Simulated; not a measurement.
# Ni2Y2F4, PBE: a self-consistent calculation at fixed positions

Program: an electronic-structure code (development build), plane waves with its own PAW datasets. The cell is a known structure type with other elements put in, at an estimated volume. It was generated, and needn't be a real material.

## Input

Lengths are in Å, energies in eV and positions fractional. Keys for the starting density, mixing and convergence are left out.

```yaml
crystal:
  lattice:
    - [3.808294, 0.0, 0.0]
    - [1.904147, -4.597982, 0.0]
    - [0.0, 0.0, -6.44247]
  atoms:
    - { symbol: Ni, position: [0.78756, 0.42488, 0.75] }
    - { symbol: Ni, position: [0.21244, 0.57512, 0.25] }
    - { symbol: "Y", position: [0.06858, 0.86284, 0.75] }
    - { symbol: "Y", position: [0.93142, 0.13716, 0.25] }
    - { symbol: F, position: [0.35706, 0.28588, 0.95022] }
    - { symbol: F, position: [0.64294, 0.71412, 0.45022] }
    - { symbol: F, position: [0.64294, 0.71412, 0.04978] }
    - { symbol: F, position: [0.35706, 0.28588, 0.54978] }
kpoints:
  mp_grid: { grid: [5, 4, 3], shift: [0.5, 0.5, 0.0] }
magnetization:
  spin_polarized: false
scf:
  occupations: { method: fermi_dirac, width: 0.1383 }
  lower_state_search: "off"
hamiltonian:
  pseudopotentials: { kind: paw }
  xc: pbe
basis:
  ecutwfc: 420
```

## Result

- Free energy: -22609.7006 eV per cell, -2826.2126 eV per atom (its zero depends on the PAW datasets)
- Energy extrapolated to zero smearing: -22609.5770 eV per cell
- Valence electrons: 86
- k-points at the start of the run: 20
- Spin: not polarised

Electrons near each atom are the smooth valence density's integral over a sphere (radii in Å: Ni 1.38, Y 1.40, F 0.96). The spheres may overlap, only waves up to 11 Å⁻¹ are summed, and the values aren't ionic charges.

| Atom | Electrons |
|---|---|
| Ni 1 | 17.43 |
| Ni 2 | 17.43 |
| Y 3 | 8.85 |
| Y 4 | 8.85 |
| F 5 | 6.63 |
| F 6 | 6.63 |
| F 7 | 6.63 |
| F 8 | 6.63 |

Long-wave Fourier components of the smooth valence density, as its integral over the cell times exp(-iG·r), in electrons:

| h k l | d, Å | Re | Im |
|---|---|---|---|
| 0 1 0 | 4.598 | -24.0 | 0.00 |
| 0 1 1 | 3.743 | 11.0 | 0.00 |
| 0 1 -1 | 3.743 | -11.0 | 0.00 |
| 1 0 0 | 3.518 | 3.53 | 0.00 |
| 1 1 0 | 3.518 | 3.53 | 0.00 |
| 0 0 2 | 3.221 | -21.3 | 0.00 |
| 1 0 1 | 3.088 | -17.1 | 0.00 |
| 1 0 -1 | 3.088 | 17.1 | 0.00 |
| 1 1 1 | 3.088 | 17.1 | 0.00 |
| 1 1 -1 | 3.088 | -17.1 | 0.00 |
| 0 1 2 | 2.638 | 13.4 | 0.00 |
| 0 1 -2 | 2.638 | 13.4 | 0.00 |
| 1 2 0 | 2.388 | 3.43 | 0.00 |
| 1 -1 0 | 2.388 | 3.43 | 0.00 |

This state isn't known to be the ground state.
